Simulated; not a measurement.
# Eu3Ga4P4, PBE: a self-consistent calculation at fixed positions

Program: an electronic-structure code (development build), plane waves with its own PAW datasets. The cell is a known structure type with other elements put in, then strained and with its atoms displaced. It was generated, and needn't be a real material.

## Input

Lengths are in Å, energies in eV and positions fractional. Keys for the starting density, mixing and convergence are left out.

```yaml
crystal:
  lattice:
    - [-4.053682, 4.08237, 3.9787]
    - [4.029377, -4.077212, 3.949237]
    - [3.964138, 3.987668, -3.973543]
  atoms:
    - { symbol: Eu, position: [0.99871, 0.507712, 0.506641] }
    - { symbol: Eu, position: [0.49367, 0.990995, 0.495986] }
    - { symbol: Eu, position: [0.487685, 0.489537, 0.996553] }
    - { symbol: Ga, position: [0.580902, 0.580552, 0.580929] }
    - { symbol: Ga, position: [0.429117, 0.002202, 0.001142] }
    - { symbol: Ga, position: [0.006185, 0.008564, 0.40415] }
    - { symbol: Ga, position: [0.997309, 0.410578, 0.990193] }
    - { symbol: P, position: [0.244872, 0.238645, 0.227935] }
    - { symbol: P, position: [0.753398, 0.979804, 0.995215] }
    - { symbol: P, position: [0.992101, 0.01139, 0.763228] }
    - { symbol: P, position: [0.984598, 0.760449, 0.993902] }
kpoints:
  mp_grid: { grid: [3, 3, 3], shift: [0.5, 0.0, 0.5] }
magnetization:
  spin_polarized: false
scf:
  occupations: { method: fermi_dirac }
  lower_state_search: "off"
hamiltonian:
  pseudopotentials: { kind: paw }
  xc: pbe
basis:
  ecutwfc: 420
```

## Result

- Free energy: -44435.6602 eV per cell, -4039.6055 eV per atom (its zero depends on the PAW datasets)
- Energy extrapolated to zero smearing: -44434.3330 eV per cell
- Valence electrons: 123
- k-points at the start of the run: 14
- Spin: not polarised

Electrons near each atom are the smooth valence density's integral over a sphere (radii in Å: Eu 1.40, Ga 1.40, P 1.39). The spheres may overlap, only waves up to 11 Å⁻¹ are summed, and the values aren't ionic charges.

| Atom | Electrons |
|---|---|
| Eu 1 | 14.68 |
| Eu 2 | 14.69 |
| Eu 3 | 14.70 |
| Ga 4 | 11.98 |
| Ga 5 | 11.94 |
| Ga 6 | 11.92 |
| Ga 7 | 11.92 |
| P 8 | 4.43 |
| P 9 | 4.45 |
| P 10 | 4.40 |
| P 11 | 4.41 |

Long-wave Fourier components of the smooth valence density, as its integral over the cell times exp(-iG·r), in electrons:

| h k l | d, Å | Re | Im |
|---|---|---|---|
| 1 -1 0 | 5.742 | -2.45 | 0.93 |
| 1 0 0 | 5.658 | -3.69 | -0.60 |
| 0 1 -1 | 5.652 | -2.24 | 0.38 |
| 1 0 -1 | 5.646 | -2.35 | -0.11 |
| 0 0 1 | 5.616 | -2.15 | 0.53 |
| 0 1 0 | 5.611 | -2.78 | -0.58 |
| 1 -1 1 | 4.034 | 0.59 | 0.05 |
| 1 -1 -1 | 3.996 | 1.80 | 2.51 |
| 1 1 -1 | 3.964 | -0.30 | 4.42 |
| 2 -1 0 | 3.308 | -11.1 | 11.9 |
| 1 -2 1 | 3.299 | -11.8 | -15.6 |
| 2 -1 -1 | 3.295 | -9.78 | 14.8 |
| 1 -2 0 | 3.280 | -12.7 | -10.3 |
| 2 0 -1 | 3.270 | -10.5 | 14.3 |

This state isn't known to be the ground state.
